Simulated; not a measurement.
# SrGaHSi, PBE0: a self-consistent calculation at fixed positions

Program: an electronic-structure code (development build), plane waves with its own PAW datasets. The cell matches entry 4124020 of the Crystallography Open Database, at 1.036 times its volume per atom.

## Input

Lengths are in Å, energies in eV and positions fractional. Keys for the starting density, mixing and convergence are left out.

```yaml
crystal:
  lattice:
    - [2.119192, 3.670547, 0.0]
    - [-2.119192, 3.670547, 0.0]
    - [0.0, 0.0, 5.062562]
  atoms:
    - { symbol: Sr, position: [0.0, 0.0, 0.0] }
    - { symbol: Ga, position: [0.6667, 0.6666, 0.5494] }
    - { symbol: H, position: [0.6667, 0.6666, 0.9031] }
    - { symbol: Si, position: [0.3333, 0.3334, 0.4444] }
kpoints:
  mp_grid: { grid: [3, 3, 2], shift: [0, 0, 0] }
magnetization:
  spin_polarized: false
scf:
  occupations: { method: fermi_dirac }
hamiltonian:
  pseudopotentials: { kind: paw }
  xc: pbe0
basis:
  ecutwfc: 420
```

## Result

The hybrid ran on the mesh above. Its free energy and density were then corrected to a 5×5×4 mesh, by adding the change that a PBE run showed between the two meshes.

- Free energy: -7984.2267 eV per cell, -1996.0567 eV per atom (its zero depends on the PAW datasets)
- Valence electrons: 28
- k-points at the start of the run: 8
- Spin: not polarised

Electrons near each atom are the smooth valence density's integral over a sphere (radii in Å: Sr 1.40, Ga 1.40, H 0.66, Si 1.40). The spheres may overlap, only waves up to 11 Å⁻¹ are summed, and the values aren't ionic charges.

| Atom | Electrons |
|---|---|
| Sr 1 | 8.01 |
| Ga 2 | 12.19 |
| H 3 | 0.68 |
| Si 4 | 3.31 |

Long-wave Fourier components of the smooth valence density, as its integral over the cell times exp(-iG·r), in electrons:

| h k l | d, Å | Re | Im |
|---|---|---|---|
| 0 0 1 | 5.063 | -5.20 | 3.01 |
| 0 1 0 | 3.671 | -0.70 | 7.81 |
| 1 0 0 | 3.671 | -0.69 | 7.82 |
| 1 1 0 | 3.671 | -0.69 | -7.82 |
| 0 1 1 | 2.972 | 5.95 | -7.48 |
| 0 1 -1 | 2.972 | 12.1 | -4.69 |
| 1 0 1 | 2.972 | 5.95 | -7.48 |
| 1 0 -1 | 2.972 | 12.1 | -4.70 |
| 1 1 1 | 2.972 | 12.1 | 4.70 |
| 1 1 -1 | 2.972 | 5.95 | 7.48 |
| 0 0 2 | 2.531 | 11.0 | -3.88 |
| 1 -1 0 | 2.119 | 10.4 | 0.00 |
| 1 2 0 | 2.119 | 10.4 | 0.00 |
| 2 1 0 | 2.119 | 10.4 | 0.00 |

This state isn't known to be the ground state.
